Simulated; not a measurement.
# Cu2S, r2SCAN: a self-consistent calculation at fixed positions

Program: an electronic-structure code (development build), plane waves with its own PAW datasets. The cell is a known structure type with other elements put in, at an estimated volume. It was generated, and needn't be a real material.

## Input

Lengths are in Å, energies in eV and positions fractional. Keys for the starting density, mixing and convergence are left out.

```yaml
crystal:
  lattice:
    - [0.0, 2.87064189, 2.87064189]
    - [2.87064189, 0.0, 2.87064189]
    - [2.87064189, 2.87064189, 0.0]
  atoms:
    - { symbol: Cu, position: [0.25, 0.25, 0.25] }
    - { symbol: Cu, position: [0.5, 0.5, 0.5] }
    - { symbol: S, position: [0.0, 0.0, 0.0] }
kpoints:
  mp_grid: { grid: [5, 5, 5], shift: [0.0, 0.0, 0.0] }
magnetization:
  spin_polarized: false
scf:
  occupations: { method: fermi_dirac }
  lower_state_search: "off"
hamiltonian:
  pseudopotentials: { kind: paw }
  xc: r2scan
basis:
  ecutwfc: 500
```

## Result

- Free energy: -14168.1121 eV per cell, -4722.7040 eV per atom (its zero depends on the PAW datasets)
- Energy extrapolated to zero smearing: -14168.1078 eV per cell
- Valence electrons: 44
- k-points at the start of the run: 10
- Spin: not polarised

Electrons near each atom are the smooth valence density's integral over a sphere (radii in Å: Cu 1.40, S 1.32). The spheres may overlap, only waves up to 11 Å⁻¹ are summed, and the values aren't ionic charges.

| Atom | Electrons |
|---|---|
| Cu 1 | 18.62 |
| Cu 2 | 18.30 |
| S 3 | 5.25 |

Long-wave Fourier components of the smooth valence density, as the integral over the cell of the density times exp(-iG·r), in electrons:

| h k l | d, Å | Re | Im |
|---|---|---|---|
| 0 1 0 | 3.315 | -12.2 | -15.2 |
| 1 0 0 | 3.315 | -12.2 | -15.2 |
| 1 1 1 | 3.315 | -12.2 | 15.2 |
| 0 0 1 | 3.315 | -12.2 | -15.2 |
| 0 1 1 | 2.871 | 2.41 | 0.00 |
| 1 0 1 | 2.871 | 2.41 | 0.00 |
| 1 1 0 | 2.871 | 2.41 | 0.00 |
| 1 2 1 | 2.030 | 24.0 | 0.00 |
| 2 1 1 | 2.030 | 24.0 | 0.00 |
| 0 1 -1 | 2.030 | 24.0 | 0.00 |
| 1 0 -1 | 2.030 | 24.0 | 0.00 |
| 1 1 2 | 2.030 | 24.0 | 0.00 |
| 1 -1 0 | 2.030 | 24.0 | 0.00 |
| 1 2 2 | 1.731 | -9.88 | -10.0 |

This state isn't known to be the ground state.
